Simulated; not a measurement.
# Se6B2Tl2, Hartree-Fock: a self-consistent calculation at fixed positions

Program: an electronic-structure code (development build), plane waves with its own PAW datasets. The cell is strained, with displaced atoms. It was generated, and needn't be a real material.

## Input

Lengths are in Å, energies in eV and positions fractional. Keys for the starting density, mixing and convergence are left out.

```yaml
crystal:
  lattice:
    - [-2.770224, 0.026579, 6.346343]
    - [6.062844, 0.030234, 0.027245]
    - [1.675997, 5.908425, 3.224967]
  atoms:
    - { symbol: Se, position: [0.071905, 0.092938, 0.866923] }
    - { symbol: Se, position: [0.941029, 0.461658, 0.130864] }
    - { symbol: B, position: [0.742747, 0.811785, 0.04219] }
    - { symbol: B, position: [0.777981, 0.361133, 0.954775] }
    - { symbol: Se, position: [0.506634, 0.951753, 0.105839] }
    - { symbol: Se, position: [0.617391, 0.563855, 0.896566] }
    - { symbol: Se, position: [0.691605, 0.573937, 0.330781] }
    - { symbol: Se, position: [0.025284, 0.409825, 0.665334] }
    - { symbol: Tl, position: [0.117279, 0.089009, 0.340616] }
    - { symbol: Tl, position: [0.47629, 0.948957, 0.638551] }
kpoints:
  mp_grid: { grid: [2, 2, 2], shift: [0, 0, 0] }
magnetization:
  spin_polarized: false
scf:
  occupations: { method: fermi_dirac }
hamiltonian:
  pseudopotentials: { kind: paw }
  xc: hf
basis:
  ecutwfc: 420
```

## Result

The hybrid ran on the mesh above. Its free energy and density were then corrected to a 3×4×3 mesh, by adding the change that a PBE run showed between the two meshes.

- Free energy: -55505.5765 eV per cell, -5550.5577 eV per atom (its zero depends on the PAW datasets)
- Valence electrons: 128
- k-points at the start of the run: 8
- Spin: not polarised

Electrons near each atom are the smooth valence density's integral over a sphere (radii in Å: Se 1.40, B 1.15, Tl 1.40). The spheres may overlap, only waves up to 11 Å⁻¹ are summed, and the values aren't ionic charges.

| Atom | Electrons |
|---|---|
| Se 1 | 15.36 |
| Se 2 | 15.31 |
| B 3 | 3.17 |
| B 4 | 3.08 |
| Se 5 | 15.25 |
| Se 6 | 15.33 |
| Se 7 | 15.29 |
| Se 8 | 15.25 |
| Tl 9 | 11.14 |
| Tl 10 | 11.13 |

Long-wave Fourier components of the smooth valence density, as its integral over the cell times exp(-iG·r), in electrons:

| h k l | d, Å | Re | Im |
|---|---|---|---|
| 0 0 1 | 5.879 | 19.7 | -1.00 |
| 1 0 1 | 5.623 | 7.64 | 15.6 |
| 1 0 0 | 5.563 | 7.68 | 15.9 |
| 1 -1 0 | 5.374 | -0.03 | -0.22 |
| 0 1 1 | 5.060 | 7.65 | 4.84 |
| 0 1 0 | 5.004 | -7.70 | -4.32 |
| 1 -1 -1 | 3.973 | 15.0 | -2.39 |
| 1 -1 1 | 3.961 | -12.5 | 1.72 |
| 1 1 1 | 3.549 | -0.87 | -1.83 |
| 1 0 2 | 3.356 | -16.4 | 4.31 |
| 1 0 -1 | 3.318 | -13.4 | 3.19 |
| 2 -1 1 | 3.271 | -14.0 | -10.2 |
| 2 -1 0 | 3.263 | 14.8 | 10.1 |
| 0 1 2 | 3.227 | 5.49 | 2.07 |

This state isn't known to be the ground state.
